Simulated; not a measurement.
# CsZn4As3, r2SCAN: a self-consistent calculation at fixed positions

Program: an electronic-structure code (development build), plane waves with its own PAW datasets. The cell is a crystal's, with a point defect. It was generated, and needn't be a real material.

## Input

Lengths are in Å, energies in eV and positions fractional. Keys for the starting density, mixing and convergence are left out.

```yaml
crystal:
  lattice:
    - [4.206291, -0.054112, 0.026442]
    - [-0.054112, 4.17439, -0.047852]
    - [0.065589, -0.118697, 10.220801]
  atoms:
    - { symbol: Cs, position: [0.966219, 0.996048, 0.503515] }
    - { symbol: Zn, position: [0.983065, 0.484267, 0.137473] }
    - { symbol: Zn, position: [0.493195, 0.023332, 0.149884] }
    - { symbol: As, position: [0.99223, 0.475624, 0.829073] }
    - { symbol: Zn, position: [0.557053, 0.011011, 0.831837] }
    - { symbol: As, position: [0.542791, 0.456592, 0.315688] }
    - { symbol: Zn, position: [0.490441, 0.522787, 0.69498] }
    - { symbol: As, position: [0.97306, 0.996365, 0.013236] }
kpoints:
  mp_grid: { grid: [4, 4, 2], shift: [0.5, 0.0, 0.5] }
magnetization:
  spin_polarized: false
scf:
  occupations: { method: fermi_dirac }
  lower_state_search: "off"
hamiltonian:
  pseudopotentials: { kind: paw }
  xc: r2scan
basis:
  ecutwfc: 500
```

## Result

- Free energy: -33581.8357 eV per cell, -4197.7295 eV per atom (its zero depends on the PAW datasets)
- Energy extrapolated to zero smearing: -33581.7764 eV per cell
- Valence electrons: 102
- k-points at the start of the run: 16
- Spin: not polarised

Electrons near each atom are the smooth valence density's integral over a sphere (radii in Å: Cs 1.40, Zn 1.40, As 1.40). The spheres may overlap, only waves up to 11 Å⁻¹ are summed, and the values aren't ionic charges.

| Atom | Electrons |
|---|---|
| Cs 1 | 6.73 |
| Zn 2 | 11.31 |
| Zn 3 | 11.27 |
| As 4 | 14.01 |
| Zn 5 | 11.23 |
| As 6 | 14.02 |
| Zn 7 | 11.33 |
| As 8 | 14.30 |

Long-wave Fourier components of the smooth valence density, as its integral over the cell times exp(-iG·r), in electrons:

| h k l | d, Å | Re | Im |
|---|---|---|---|
| 0 0 1 | 10.218 | 23.4 | 1.20 |
| 0 0 2 | 5.109 | -15.5 | -0.04 |
| 1 0 0 | 4.205 | -1.99 | 10.3 |
| 0 1 0 | 4.173 | -6.58 | -6.33 |
| 1 0 1 | 3.905 | 17.1 | 5.70 |
| 0 1 -1 | 3.894 | 17.3 | -0.03 |
| 1 0 -1 | 3.872 | 15.9 | -1.08 |
| 0 1 1 | 3.832 | 9.49 | -3.24 |
| 0 0 3 | 3.406 | -11.0 | -12.2 |
| 0 1 -2 | 3.268 | 24.7 | 7.84 |
| 1 0 2 | 3.266 | 22.8 | -3.21 |
| 1 0 -2 | 3.227 | 31.7 | 1.33 |
| 0 1 2 | 3.196 | 29.7 | -1.72 |
| 1 -1 0 | 3.001 | -4.97 | 0.36 |

This state isn't known to be the ground state.
